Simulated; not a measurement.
# W4Mg4, PBE: a self-consistent calculation at fixed positions

Program: an electronic-structure code (development build), plane waves with its own PAW datasets. The cell is a crystal's, with a point defect. It was generated, and needn't be a real material.

## Input

Lengths are in Å, energies in eV and positions fractional. Keys for the starting density, mixing and convergence are left out.

```yaml
crystal:
  lattice:
    - [9.619645, 0.002361, 0.021486]
    - [0.001428, 5.863708, 0.004231]
    - [0.04042, 0.003685, 5.090494]
  atoms:
    - { symbol: W, position: [0.993316, 0.141864, 0.280034] }
    - { symbol: W, position: [0.526094, 0.14165, 0.261531] }
    - { symbol: W, position: [0.998164, 0.820319, 0.697331] }
    - { symbol: Mg, position: [0.507544, 0.794915, 0.787779] }
    - { symbol: Mg, position: [0.239146, 0.676742, 0.244421] }
    - { symbol: W, position: [0.724095, 0.642337, 0.243442] }
    - { symbol: Mg, position: [0.243478, 0.328411, 0.699206] }
    - { symbol: Mg, position: [0.767033, 0.264749, 0.731515] }
kpoints:
  mp_grid: { grid: [2, 3, 4], shift: [0.0, 0.5, 0.0] }
magnetization:
  spin_polarized: false
scf:
  occupations: { method: fermi_dirac }
  lower_state_search: "off"
hamiltonian:
  pseudopotentials: { kind: paw }
  xc: pbe
basis:
  ecutwfc: 420
```

## Result

- Free energy: -49212.6061 eV per cell, -6151.5758 eV per atom (its zero depends on the PAW datasets)
- Energy extrapolated to zero smearing: -49212.3690 eV per cell
- Valence electrons: 96
- k-points at the start of the run: 14
- Spin: not polarised

Electrons near each atom are the smooth valence density's integral over a sphere (radii in Å: W 1.40, Mg 1.40). The spheres may overlap, only waves up to 11 Å⁻¹ are summed, and the values aren't ionic charges.

| Atom | Electrons |
|---|---|
| W 1 | 11.78 |
| W 2 | 11.75 |
| W 3 | 11.77 |
| Mg 4 | 8.65 |
| Mg 5 | 8.62 |
| W 6 | 11.68 |
| Mg 7 | 8.62 |
| Mg 8 | 8.63 |

Long-wave Fourier components of the smooth valence density, as its integral over the cell times exp(-iG·r), in electrons:

| h k l | d, Å | Re | Im |
|---|---|---|---|
| 1 0 0 | 9.619 | 3.66 | 6.67 |
| 0 1 0 | 5.864 | 5.97 | 1.30 |
| 0 0 1 | 5.090 | -7.43 | -5.90 |
| 1 1 0 | 5.008 | 4.45 | 1.32 |
| 1 -1 0 | 5.006 | 1.60 | 2.35 |
| 2 0 0 | 4.810 | 4.71 | -6.66 |
| 1 0 1 | 4.518 | -3.68 | 5.65 |
| 1 0 -1 | 4.480 | -9.93 | -2.36 |
| 0 1 1 | 3.847 | -2.14 | 3.96 |
| 0 1 -1 | 3.841 | -0.65 | 5.10 |
| 2 1 0 | 3.720 | 33.0 | 3.81 |
| 2 -1 0 | 3.718 | 26.7 | -1.92 |
| 1 1 1 | 3.582 | -4.75 | -4.81 |
| 1 -1 1 | 3.576 | -7.17 | 3.48 |

This state isn't known to be the ground state.
